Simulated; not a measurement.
# NaScSn2, PBE: a self-consistent calculation at fixed positions

Program: an electronic-structure code (development build), plane waves with its own PAW datasets. The cell is a known structure type with other elements put in, then strained and with its atoms displaced. It was generated, and needn't be a real material.

## Input

Lengths are in Å, energies in eV and positions fractional. Keys for the starting density, mixing and convergence are left out.

```yaml
crystal:
  lattice:
    - [4.071432, -0.039029, 0.111144]
    - [-2.069517, 3.527331, -0.013175]
    - [-1.84923, 1.275892, 7.37072]
  atoms:
    - { symbol: Na, position: [0.973799, 0.032558, 0.009055] }
    - { symbol: Sc, position: [0.430352, 0.438435, 0.479207] }
    - { symbol: Sn, position: [0.219078, 0.806969, 0.689574] }
    - { symbol: Sn, position: [0.759783, 0.179254, 0.277163] }
kpoints:
  mp_grid: { grid: [5, 5, 3], shift: [0.5, 0.5, 0.0] }
magnetization:
  spin_polarized: false
scf:
  occupations: { method: fermi_dirac }
  lower_state_search: "off"
hamiltonian:
  pseudopotentials: { kind: paw }
  xc: pbe
basis:
  ecutwfc: 420
```

## Result

- Free energy: -15669.6547 eV per cell, -3917.4137 eV per atom (its zero depends on the PAW datasets)
- Energy extrapolated to zero smearing: -15669.5839 eV per cell
- Valence electrons: 48
- k-points at the start of the run: 38
- Spin: not polarised

Electrons near each atom are the smooth valence density's integral over a sphere (radii in Å: Na 1.40, Sc 1.40, Sn 1.40). The spheres may overlap, only waves up to 11 Å⁻¹ are summed, and the values aren't ionic charges.

| Atom | Electrons |
|---|---|
| Na 1 | 8.32 |
| Sc 2 | 9.82 |
| Sn 3 | 12.32 |
| Sn 4 | 12.37 |

Long-wave Fourier components of the smooth valence density, as its integral over the cell times exp(-iG·r), in electrons:

| h k l | d, Å | Re | Im |
|---|---|---|---|
| 0 0 1 | 7.402 | -8.23 | -2.50 |
| 0 0 2 | 3.701 | -1.72 | -2.28 |
| 1 -1 -1 | 3.486 | -5.34 | 3.85 |
| 1 0 0 | 3.477 | 2.82 | -1.75 |
| 0 1 0 | 3.451 | 7.49 | -3.84 |
| 1 -1 0 | 3.415 | -2.06 | 2.52 |
| 0 1 1 | 3.368 | -4.80 | -0.96 |
| 1 0 -1 | 3.273 | -4.13 | 4.26 |
| 1 0 1 | 3.035 | 26.8 | 6.70 |
| 1 -1 -2 | 2.944 | 27.6 | -1.22 |
| 0 1 -1 | 2.932 | 24.7 | -0.15 |
| 1 -1 1 | 2.821 | 11.3 | 2.33 |
| 0 1 2 | 2.786 | 3.61 | -5.05 |
| 1 0 -2 | 2.668 | 6.41 | -0.14 |

This state isn't known to be the ground state.
